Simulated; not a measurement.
# B4La2Ni5, PBE +U: a self-consistent calculation at fixed positions

Program: an electronic-structure code (development build), plane waves with its own PAW datasets. The cell is strained, with displaced atoms. It was generated, and needn't be a real material.

## Input

Lengths are in Å, energies in eV and positions fractional. Keys for the starting density, mixing and convergence are left out.

```yaml
crystal:
  lattice:
    - [-0.060617, 5.325094, -0.009426]
    - [4.861928, -2.720049, 0.012587]
    - [0.927661, 2.661177, -5.509949]
  atoms:
    - { symbol: B, position: [0.403408, 0.617599, 0.83206] }
    - { symbol: B, position: [0.617436, 0.355804, 0.146972] }
    - { symbol: La, position: [0.076134, 0.802837, 0.647781] }
    - { symbol: La, position: [0.916, 0.226108, 0.35381] }
    - { symbol: Ni, position: [0.474173, 0.26084, 0.847664], spin: 2.0 }
    - { symbol: Ni, position: [0.057323, 0.758212, 0.120134], spin: 2.0 }
    - { symbol: Ni, position: [0.582338, 0.743425, 0.105027], spin: 2.0 }
    - { symbol: Ni, position: [0.978867, 0.289825, 0.835967], spin: 2.0 }
    - { symbol: Ni, position: [0.487056, 0.477405, 0.511155], spin: 2.0 }
    - { symbol: B, position: [0.43719, 0.074001, 0.159419] }
    - { symbol: B, position: [0.531934, 0.955712, 0.873901] }
kpoints:
  mp_grid: { grid: [5, 4, 3], shift: [0.5, 0.0, 0.0] }
magnetization:
  spin_polarized: true
scf:
  occupations: { method: fermi_dirac }
  lower_state_search: "off"
hamiltonian:
  pseudopotentials: { kind: paw }
  xc: pbe
  hubbard:
    projectors: all-electron-ortho-atomic
    sites: [{ species: Ni, l: d, u_eff: 4.06 }]
basis:
  ecutwfc: 420
```

## Result

- Free energy: -42314.9964 eV per cell, -3846.8179 eV per atom (its zero depends on the PAW datasets)
- Energy extrapolated to zero smearing: -42314.9173 eV per cell
- Valence electrons: 124
- k-points at the start of the run: 31
- Spin: collinear, with every site's spin moment under 0.01 μB

Electrons near each atom are the smooth valence density's integral over a sphere (radii in Å: B 1.15, La 1.40, Ni 1.38). The spheres may overlap, only waves up to 11 Å⁻¹ are summed, and the values aren't ionic charges.

| Atom | Electrons |
|---|---|
| B 1 | 3.03 |
| B 2 | 3.37 |
| La 3 | 8.30 |
| La 4 | 8.28 |
| Ni 5 | 18.25 |
| Ni 6 | 18.11 |
| Ni 7 | 17.92 |
| Ni 8 | 18.10 |
| Ni 9 | 17.94 |
| B 10 | 3.61 |
| B 11 | 3.40 |

Long-wave Fourier components of the smooth valence density, as its integral over the cell times exp(-iG·r), in electrons:

| h k l | d, Å | Re | Im |
|---|---|---|---|
| 0 0 1 | 5.507 | 22.7 | 7.28 |
| 0 1 0 | 4.761 | -16.3 | -2.74 |
| 1 -1 0 | 4.450 | 10.6 | -4.47 |
| 1 0 1 | 4.380 | 11.0 | 0.89 |
| 1 -1 1 | 4.198 | -11.0 | -2.34 |
| 1 0 0 | 4.122 | -10.5 | 0.61 |
| 0 1 1 | 3.948 | 44.2 | 3.84 |
| 0 1 -1 | 3.332 | -20.9 | 12.9 |
| 1 -1 -1 | 3.012 | -12.5 | 0.68 |
| 1 0 2 | 2.997 | -18.7 | 0.26 |
| 1 -1 2 | 2.785 | 6.09 | -6.83 |
| 1 -2 0 | 2.769 | -19.0 | -7.59 |
| 1 0 -1 | 2.757 | 1.76 | 4.11 |
| 0 0 2 | 2.753 | 2.79 | -3.88 |

This state isn't known to be the ground state.
